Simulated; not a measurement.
# Mn3ZnN, B3LYP: a self-consistent calculation at fixed positions

Program: an electronic-structure code (development build), plane waves with its own PAW datasets. The cell matches entry 1009051 of the Crystallography Open Database, at 0.995 times its volume per atom.

## Input

Lengths are in Å, energies in eV and positions fractional. Keys for the starting density, mixing and convergence are left out.

```yaml
crystal:
  lattice:
    - [3.89560191, 0.0, 0.0]
    - [0.0, 3.89560191, 0.0]
    - [0.0, 0.0, 3.89560191]
  atoms:
    - { symbol: Mn, position: [0.0, 0.5, 0.5], spin: 4.5 }
    - { symbol: Mn, position: [0.5, 0.0, 0.5], spin: 4.5 }
    - { symbol: Mn, position: [0.5, 0.5, 0.0], spin: 4.5 }
    - { symbol: Zn, position: [0.0, 0.0, 0.0], spin: 0.0 }
    - { symbol: "N", position: [0.5, 0.5, 0.5], spin: 0.0 }
kpoints:
  mp_grid: { grid: [5, 5, 5], shift: [0, 0, 0] }
magnetization:
  spin_polarized: true
scf:
  occupations: { method: fermi_dirac }
hamiltonian:
  pseudopotentials: { kind: paw }
  xc: b3lyp
basis:
  ecutwfc: 420
```

## Result

- Free energy: -15426.6693 eV per cell, -3085.3339 eV per atom (its zero depends on the PAW datasets)
- Energy extrapolated to zero smearing: -15426.6592 eV per cell
- Valence electrons: 62
- k-points at the start of the run: 10
- Spin: collinear
- Total spin moment of the cell: about 10.5 μB

Electrons near each atom are the smooth valence density's integral over a sphere (radii in Å: Mn 1.40, Zn 1.40, N 1.02). The spheres may overlap, only waves up to 11 Å⁻¹ are summed, and the values aren't ionic charges. The spin moments are the program's own, from other spheres that don't overlap.

| Atom | Electrons | Spin moment, μB |
|---|---|---|
| Mn 1 | 14.89 | 3.17 |
| Mn 2 | 14.89 | 3.17 |
| Mn 3 | 14.89 | 3.17 |
| Zn 4 | 11.54 | -0.20 |
| N 5 | 5.29 | -0.03 |

Long-wave Fourier components of the smooth valence density, as its integral over the cell times exp(-iG·r), in electrons:

| h k l | d, Å | Re | Im |
|---|---|---|---|
| 0 0 1 | 3.896 | -6.23 | 0.00 |
| 0 1 0 | 3.896 | -6.23 | 0.00 |
| 1 0 0 | 3.896 | -6.23 | 0.00 |
| 0 1 1 | 2.755 | 1.39 | 0.00 |
| 0 1 -1 | 2.755 | 1.39 | 0.00 |
| 1 0 1 | 2.755 | 1.39 | 0.00 |
| 1 0 -1 | 2.755 | 1.39 | 0.00 |
| 1 1 0 | 2.755 | 1.39 | 0.00 |
| 1 -1 0 | 2.755 | 1.39 | 0.00 |
| 1 1 1 | 2.249 | 29.7 | 0.00 |
| 1 1 -1 | 2.249 | 29.7 | 0.00 |
| 1 -1 1 | 2.249 | 29.7 | 0.00 |
| 1 -1 -1 | 2.249 | 29.7 | 0.00 |
| 0 0 2 | 1.948 | 30.3 | 0.00 |

This state isn't known to be the ground state.
